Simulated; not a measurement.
# Br2N2Hf, PBE: a self-consistent calculation at fixed positions

Program: an electronic-structure code (development build), plane waves with its own PAW datasets. The cell is a crystal's, with a point defect. It was generated, and needn't be a real material.

## Input

Lengths are in Å, energies in eV and positions fractional. Keys for the starting density, mixing and convergence are left out.

```yaml
crystal:
  lattice:
    - [4.11551, 0.090724, 0.166454]
    - [0.078479, 3.594844, -0.006068]
    - [0.349526, -0.01473, 8.446894]
  atoms:
    - { symbol: Br, position: [0.26346, 0.237591, 0.348228] }
    - { symbol: Br, position: [0.769649, 0.771781, 0.661403] }
    - { symbol: "N", position: [0.241082, 0.250185, 0.9619] }
    - { symbol: "N", position: [0.726111, 0.760569, 0.040243] }
    - { symbol: Hf, position: [0.735287, 0.233231, 0.8931] }
kpoints:
  mp_grid: { grid: [5, 5, 2], shift: [0.5, 0.0, 0.5] }
magnetization:
  spin_polarized: false
scf:
  occupations: { method: gaussian, width: 0.1895 }
  lower_state_search: "off"
hamiltonian:
  pseudopotentials: { kind: paw }
  xc: pbe
basis:
  ecutwfc: 420
```

## Result

- Free energy: -22053.3923 eV per cell, -4410.6785 eV per atom (its zero depends on the PAW datasets)
- Energy extrapolated to zero smearing: -22053.3224 eV per cell
- Valence electrons: 50
- k-points at the start of the run: 25
- Spin: not polarised

Electrons near each atom are the smooth valence density's integral over a sphere (radii in Å: Br 1.40, N 1.02, Hf 1.40). The spheres may overlap, only waves up to 11 Å⁻¹ are summed, and the values aren't ionic charges.

| Atom | Electrons |
|---|---|
| Br 1 | 5.72 |
| Br 2 | 6.14 |
| N 3 | 4.53 |
| N 4 | 4.46 |
| Hf 5 | 24.23 |

Long-wave Fourier components of the smooth valence density, as its integral over the cell times exp(-iG·r), in electrons:

| h k l | d, Å | Re | Im |
|---|---|---|---|
| 0 0 1 | 8.426 | 21.4 | 15.2 |
| 0 0 2 | 4.213 | 8.40 | 20.2 |
| 1 0 0 | 4.102 | -2.11 | 20.3 |
| 1 0 1 | 3.813 | -18.8 | 15.3 |
| 0 1 0 | 3.592 | 3.10 | -19.0 |
| 1 0 -1 | 3.575 | 14.3 | 15.4 |
| 0 1 -1 | 3.312 | -6.21 | -15.6 |
| 0 1 1 | 3.297 | 8.93 | -12.8 |
| 1 0 2 | 3.067 | -9.39 | 1.63 |
| 1 0 -2 | 2.826 | 8.06 | 4.97 |
| 0 0 3 | 2.809 | 2.25 | 14.6 |
| 1 1 0 | 2.764 | 5.28 | 3.46 |
| 0 1 -2 | 2.742 | -22.6 | -5.61 |
| 0 1 2 | 2.725 | 23.2 | -2.65 |

This state isn't known to be the ground state.
